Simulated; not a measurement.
# Br8Ru2Li2, PBEsol +U: a self-consistent calculation at fixed positions

Program: an electronic-structure code (development build), plane waves with its own PAW datasets. The cell is a known structure type with other elements put in, at an estimated volume. It was generated, and needn't be a real material.

## Input

Lengths are in Å, energies in eV and positions fractional. Keys for the starting density, mixing and convergence are left out.

```yaml
crystal:
  lattice:
    - [0.0, 6.918297, 0.0]
    - [6.918297, 0.0, 0.0]
    - [3.459148, 3.459148, -5.831182]
  atoms:
    - { symbol: Br, position: [0.70283, 0.52337, 0.2738] }
    - { symbol: Br, position: [0.52337, 0.02337, 0.2738] }
    - { symbol: Br, position: [0.02337, 0.20283, 0.2738] }
    - { symbol: Br, position: [0.20283, 0.70283, 0.2738] }
    - { symbol: Br, position: [0.79717, 0.29717, 0.7262] }
    - { symbol: Br, position: [0.97663, 0.79717, 0.7262] }
    - { symbol: Br, position: [0.47663, 0.97663, 0.7262] }
    - { symbol: Br, position: [0.29717, 0.47663, 0.7262] }
    - { symbol: Ru, position: [0.25, 0.25, 0.5] }
    - { symbol: Ru, position: [0.75, 0.75, 0.5] }
    - { symbol: Li, position: [0.0, 0.0, 0.0] }
    - { symbol: Li, position: [0.5, 0.5, 0.0] }
kpoints:
  mp_grid: { grid: [3, 3, 3], shift: [0.0, 0.0, 0.0] }
magnetization:
  spin_polarized: false
scf:
  occupations: { method: fermi_dirac }
  lower_state_search: "off"
hamiltonian:
  pseudopotentials: { kind: paw }
  xc: pbesol
  hubbard:
    projectors: all-electron-ortho-atomic
    sites: [{ species: Br, l: p, u_eff: 4.28 }]
basis:
  ecutwfc: 420
```

## Result

- Free energy: -33919.6055 eV per cell, -2826.6338 eV per atom (its zero depends on the PAW datasets)
- Energy extrapolated to zero smearing: -33919.3657 eV per cell
- Valence electrons: 94
- k-points at the start of the run: 6
- Spin: not polarised

Electrons near each atom are the smooth valence density's integral over a sphere (radii in Å: Br 1.40, Ru 1.40, Li 1.40). The spheres may overlap, only waves up to 11 Å⁻¹ are summed, and the values aren't ionic charges.

| Atom | Electrons |
|---|---|
| Br 1 | 6.02 |
| Br 2 | 6.02 |
| Br 3 | 6.02 |
| Br 4 | 6.02 |
| Br 5 | 6.02 |
| Br 6 | 6.02 |
| Br 7 | 6.02 |
| Br 8 | 6.02 |
| Ru 9 | 14.39 |
| Ru 10 | 14.39 |
| Li 11 | 2.36 |
| Li 12 | 2.36 |

Eigenvalues of the Hubbard occupation matrices (for one spin):

- Br 1 4p: 0.82 0.87 0.97
- Br 2 4p: 0.82 0.87 0.97
- Br 3 4p: 0.82 0.87 0.97
- Br 4 4p: 0.82 0.87 0.97
- Br 5 4p: 0.82 0.87 0.97
- Br 6 4p: 0.82 0.87 0.97
- Br 7 4p: 0.82 0.87 0.97
- Br 8 4p: 0.82 0.87 0.97

Long-wave Fourier components of the smooth valence density, as its integral over the cell times exp(-iG·r), in electrons:

| h k l | d, Å | Re | Im |
|---|---|---|---|
| 0 0 1 | 5.831 | -29.1 | 0.00 |
| 1 1 1 | 4.892 | 18.4 | 0.00 |
| 1 -1 0 | 4.892 | 18.4 | 0.00 |
| 1 1 0 | 3.748 | -17.1 | 0.00 |
| 1 -1 1 | 3.748 | -17.1 | 0.00 |
| 1 -1 -1 | 3.748 | -17.1 | 0.00 |
| 1 1 2 | 3.748 | -17.1 | 0.00 |
| 0 2 1 | 3.459 | 12.7 | 0.00 |
| 2 0 1 | 3.459 | 12.7 | 0.00 |
| 1 2 2 | 2.990 | 11.2 | 0.00 |
| 1 -2 0 | 2.990 | -11.2 | 0.00 |
| 2 1 2 | 2.990 | -11.2 | 0.00 |
| 2 -1 0 | 2.990 | 11.2 | 0.00 |
| 1 2 1 | 2.990 | 11.2 | 0.00 |

This state isn't known to be the ground state.
